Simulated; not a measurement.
# AsB, a composed functional: a self-consistent calculation at fixed positions

Program: an electronic-structure code (development build), plane waves with its own PAW datasets. The cell is a known structure type with other elements put in, at an estimated volume. It was generated, and needn't be a real material.

## Input

Lengths are in Å, energies in eV and positions fractional. Keys for the starting density, mixing and convergence are left out.

```yaml
crystal:
  lattice:
    - [0.0, 2.416135, 2.416135]
    - [2.416135, 0.0, 2.416135]
    - [2.416135, 2.416135, 0.0]
  atoms:
    - { symbol: As, position: [0.25, 0.25, 0.25] }
    - { symbol: B, position: [0.0, 0.0, 0.0] }
kpoints:
  mp_grid: { grid: [4, 4, 4], shift: [0, 0, 0] }
magnetization:
  spin_polarized: false
scf:
  occupations: { method: cold, width: 0.0524 }
hamiltonian:
  pseudopotentials: { kind: paw }
  xc: { preset: r2scan0, exx: 0.161 }
basis:
  ecutwfc: 500
```

## Result

The hybrid ran on the mesh above. Its free energy and density were then corrected to a 6×6×6 mesh, by adding the change that an r2SCAN run showed between the two meshes.

- Free energy: -5020.7864 eV per cell, -2510.3932 eV per atom (its zero depends on the PAW datasets)
- Valence electrons: 18
- k-points at the start of the run: 8
- Spin: not polarised

Electrons near each atom are the smooth valence density's integral over a sphere (radii in Å: As 1.40, B 1.15). The spheres may overlap, only waves up to 11 Å⁻¹ are summed, and the values aren't ionic charges.

| Atom | Electrons |
|---|---|
| As 1 | 14.53 |
| B 2 | 2.99 |

Long-wave Fourier components of the smooth valence density, as its integral over the cell times exp(-iG·r), in electrons:

| h k l | d, Å | Re | Im |
|---|---|---|---|
| 0 0 1 | 2.790 | 1.27 | -9.58 |
| 0 1 0 | 2.790 | 1.27 | -9.58 |
| 1 0 0 | 2.790 | 1.27 | -9.58 |
| 1 1 1 | 2.790 | 1.27 | 9.58 |
| 0 1 1 | 2.416 | -7.68 | 0.00 |
| 1 0 1 | 2.416 | -7.68 | 0.00 |
| 1 1 0 | 2.416 | -7.68 | 0.00 |
| 0 1 -1 | 1.708 | 6.17 | 0.00 |
| 1 0 -1 | 1.708 | 6.17 | 0.00 |
| 1 1 2 | 1.708 | 6.17 | 0.00 |
| 1 2 1 | 1.708 | 6.17 | 0.00 |
| 1 -1 0 | 1.708 | 6.17 | 0.00 |
| 2 1 1 | 1.708 | 6.17 | 0.00 |
| 0 1 2 | 1.457 | -0.06 | 4.83 |

This state isn't known to be the ground state.
